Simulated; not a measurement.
# Se6Yb2Nd2, PBEsol: a self-consistent calculation at fixed positions

Program: an electronic-structure code (development build), plane waves with its own PAW datasets. The cell matches entry 1532902 of the Crystallography Open Database, at 1.028 times its volume per atom.

## Input

Lengths are in Å, energies in eV and positions fractional. Keys for the starting density, mixing and convergence are left out.

```yaml
crystal:
  lattice:
    - [4.038453, 0.0, 0.0]
    - [2.019227, -6.583743, 0.0]
    - [0.0, 0.0, -9.950046]
  atoms:
    - { symbol: Se, position: [0.088, 0.824, 0.75] }
    - { symbol: Se, position: [0.912, 0.176, 0.25] }
    - { symbol: Yb, position: [0.0, 0.0, 0.0] }
    - { symbol: Yb, position: [0.0, 0.0, 0.5] }
    - { symbol: Se, position: [0.35551, 0.28898, 0.9366] }
    - { symbol: Se, position: [0.64449, 0.71102, 0.4366] }
    - { symbol: Se, position: [0.64449, 0.71102, 0.0634] }
    - { symbol: Se, position: [0.35551, 0.28898, 0.5634] }
    - { symbol: Nd, position: [0.74853, 0.50294, 0.75] }
    - { symbol: Nd, position: [0.25147, 0.49706, 0.25] }
kpoints:
  mp_grid: { grid: [5, 3, 2], shift: [0.0, 0.0, 0.0] }
magnetization:
  spin_polarized: false
scf:
  occupations: { method: gaussian, width: 0.0904 }
  lower_state_search: "off"
hamiltonian:
  pseudopotentials: { kind: paw }
  xc: pbesol
basis:
  ecutwfc: 420
```

## Result

- Free energy: -74383.2008 eV per cell, -7438.3201 eV per atom (its zero depends on the PAW datasets)
- Energy extrapolated to zero smearing: -74383.0456 eV per cell
- Valence electrons: 172
- k-points at the start of the run: 16
- Spin: not polarised

Electrons near each atom are the smooth valence density's integral over a sphere (radii in Å: Se 1.40, Yb 1.40, Nd 1.40). The spheres may overlap, only waves up to 11 Å⁻¹ are summed, and the values aren't ionic charges.

| Atom | Electrons |
|---|---|
| Se 1 | 15.11 |
| Se 2 | 15.11 |
| Yb 3 | 22.05 |
| Yb 4 | 22.05 |
| Se 5 | 15.01 |
| Se 6 | 15.01 |
| Se 7 | 15.01 |
| Se 8 | 15.01 |
| Nd 9 | 11.39 |
| Nd 10 | 11.39 |

Long-wave Fourier components of the smooth valence density, as its integral over the cell times exp(-iG·r), in electrons:

| h k l | d, Å | Re | Im |
|---|---|---|---|
| 0 1 0 | 6.584 | 19.3 | 0.00 |
| 0 1 1 | 5.491 | -4.43 | 0.00 |
| 0 1 -1 | 5.491 | 4.43 | 0.00 |
| 0 0 2 | 4.975 | 31.3 | 0.00 |
| 0 1 2 | 3.969 | 34.9 | 0.00 |
| 0 1 -2 | 3.969 | 34.9 | 0.00 |
| 1 0 0 | 3.861 | 27.4 | 0.00 |
| 1 1 0 | 3.861 | 27.4 | 0.00 |
| 1 0 1 | 3.599 | 11.8 | 0.00 |
| 1 0 -1 | 3.599 | -11.8 | 0.00 |
| 1 1 1 | 3.599 | -11.8 | 0.00 |
| 1 1 -1 | 3.599 | 11.8 | 0.00 |
| 0 2 0 | 3.292 | -5.56 | 0.00 |
| 0 2 1 | 3.125 | -25.6 | 0.00 |

This state isn't known to be the ground state.
